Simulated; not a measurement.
# AsICa2La2Au2Ge2, r2SCAN: a self-consistent calculation at fixed positions

Program: an electronic-structure code (development build), plane waves with its own PAW datasets. The cell is a stack of two films. It was generated, and needn't be a real material.

## Input

Lengths are in Å, energies in eV and positions fractional. Keys for the starting density, mixing and convergence are left out.

```yaml
crystal:
  lattice:
    - [10.393264, 0.056031, -0.072598]
    - [-0.023932, -4.472692, 0.139218]
    - [-0.042928, -0.192752, 6.214962]
  atoms:
    - { symbol: As, position: [0.233363, 0.502809, 0.209744] }
    - { symbol: I, position: [0.739591, 0.487426, 0.231509] }
    - { symbol: Ca, position: [0.456913, 0.48512, 0.15884] }
    - { symbol: Ca, position: [0.003708, 0.47384, 0.256235] }
    - { symbol: La, position: [0.399436, 0.972082, 0.5518] }
    - { symbol: La, position: [0.899458, 0.976748, 0.559995] }
    - { symbol: Au, position: [0.640757, 0.478487, 0.70375] }
    - { symbol: Au, position: [0.144463, 0.976002, 0.888447] }
    - { symbol: Ge, position: [0.180879, 0.499299, 0.702989] }
    - { symbol: Ge, position: [0.661215, 0.959403, 0.884206] }
kpoints:
  mp_grid: { grid: [2, 4, 3], shift: [0.0, 0.0, 0.5] }
magnetization:
  spin_polarized: false
scf:
  occupations: { method: fermi_dirac, width: 0.0151 }
  lower_state_search: "off"
hamiltonian:
  pseudopotentials: { kind: paw }
  xc: r2scan
basis:
  ecutwfc: 500
```

## Result

- Free energy: -63499.1062 eV per cell, -6349.9106 eV per atom (its zero depends on the PAW datasets)
- Energy extrapolated to zero smearing: -63499.1040 eV per cell
- Valence electrons: 140
- k-points at the start of the run: 14
- Spin: not polarised

Electrons near each atom are the smooth valence density's integral over a sphere (radii in Å: As 1.40, I 1.40, Ca 1.40, La 1.40, Au 1.40, Ge 1.40). The spheres may overlap, only waves up to 11 Å⁻¹ are summed, and the values aren't ionic charges.

| Atom | Electrons |
|---|---|
| As 1 | 14.30 |
| I 2 | 15.21 |
| Ca 3 | 8.67 |
| Ca 4 | 8.76 |
| La 5 | 8.10 |
| La 6 | 8.19 |
| Au 7 | 17.93 |
| Au 8 | 17.87 |
| Ge 9 | 12.84 |
| Ge 10 | 12.94 |

Long-wave Fourier components of the smooth valence density, as its integral over the cell times exp(-iG·r), in electrons:

| h k l | d, Å | Re | Im |
|---|---|---|---|
| 1 0 0 | 10.392 | -0.96 | -2.06 |
| 0 0 1 | 6.205 | 7.63 | 10.1 |
| 1 0 -1 | 5.360 | 1.09 | -0.52 |
| 1 0 1 | 5.297 | -0.91 | -9.48 |
| 2 0 0 | 5.196 | -27.9 | -38.3 |
| 0 1 0 | 4.466 | -27.6 | 2.50 |
| 1 -1 0 | 4.118 | 5.02 | -1.92 |
| 1 1 0 | 4.088 | 8.80 | -0.94 |
| 2 0 -1 | 4.010 | -40.2 | -18.9 |
| 2 0 1 | 3.958 | 24.0 | -22.8 |
| 0 1 1 | 3.736 | 3.75 | 33.2 |
| 1 -1 -1 | 3.535 | 1.59 | -6.27 |
| 0 1 -1 | 3.523 | 12.2 | -27.6 |
| 1 1 1 | 3.498 | 4.53 | 8.13 |

This state isn't known to be the ground state.
